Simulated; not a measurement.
# F6Ti2, r2SCAN: a self-consistent calculation at fixed positions

Program: an electronic-structure code (development build), plane waves with its own PAW datasets. The cell is strained, with displaced atoms. It was generated, and needn't be a real material.

## Input

Lengths are in Å, energies in eV and positions fractional. Keys for the starting density, mixing and convergence are left out.

```yaml
crystal:
  lattice:
    - [5.478679, 0.031655, -0.02173]
    - [-2.711926, 4.677971, 0.043939]
    - [-2.748387, 1.580729, 4.434049]
  atoms:
    - { symbol: F, position: [0.824865, 0.765861, 0.735931] }
    - { symbol: F, position: [0.275818, 0.319235, 0.74176] }
    - { symbol: F, position: [0.685538, 0.226449, 0.734944] }
    - { symbol: F, position: [0.191964, 0.251833, 0.22706] }
    - { symbol: F, position: [0.770353, 0.691488, 0.265401] }
    - { symbol: F, position: [0.316666, 0.793258, 0.278264] }
    - { symbol: Ti, position: [0.997845, 0.000568, 0.044565] }
    - { symbol: Ti, position: [0.511121, 0.550036, 0.461252] }
kpoints:
  mp_grid: { grid: [4, 4, 4], shift: [0.0, 0.0, 0.0] }
magnetization:
  spin_polarized: false
scf:
  occupations: { method: fermi_dirac }
  lower_state_search: "off"
hamiltonian:
  pseudopotentials: { kind: paw }
  xc: r2scan
basis:
  ecutwfc: 500
```

## Result

- Free energy: -9876.2830 eV per cell, -1234.5354 eV per atom (its zero depends on the PAW datasets)
- Energy extrapolated to zero smearing: -9876.1570 eV per cell
- Valence electrons: 66
- k-points at the start of the run: 36
- Spin: not polarised

Electrons near each atom are the smooth valence density's integral over a sphere (radii in Å: F 0.96, Ti 1.40). The spheres may overlap, only waves up to 11 Å⁻¹ are summed, and the values aren't ionic charges.

| Atom | Electrons |
|---|---|
| F 1 | 6.76 |
| F 2 | 6.74 |
| F 3 | 6.77 |
| F 4 | 6.86 |
| F 5 | 6.87 |
| F 6 | 6.88 |
| Ti 7 | 12.14 |
| Ti 8 | 12.47 |

Long-wave Fourier components of the smooth valence density, as the integral over the cell of the density times exp(-iG·r), in electrons:

| h k l | d, Å | Re | Im |
|---|---|---|---|
| 1 0 0 | 4.476 | -0.12 | 0.57 |
| 1 -1 -1 | 4.455 | -1.64 | 2.58 |
| 0 0 1 | 4.412 | -2.40 | -4.21 |
| 0 1 0 | 4.404 | -1.32 | 2.59 |
| 1 0 -1 | 3.862 | 26.7 | -0.14 |
| 0 1 1 | 3.854 | 27.2 | -5.55 |
| 1 -1 0 | 3.810 | 27.1 | 0.27 |
| 2 -1 -1 | 2.739 | 1.54 | 1.85 |
| 1 1 0 | 2.731 | 2.72 | -0.31 |
| 1 -1 -2 | 2.725 | 2.59 | 6.47 |
| 1 0 1 | 2.716 | 4.99 | -2.53 |
| 1 -2 -1 | 2.703 | 0.53 | 2.64 |
| 0 1 -1 | 2.686 | 2.61 | -3.12 |
| 2 0 -1 | 2.340 | 1.81 | 2.08 |

This state isn't known to be the ground state.
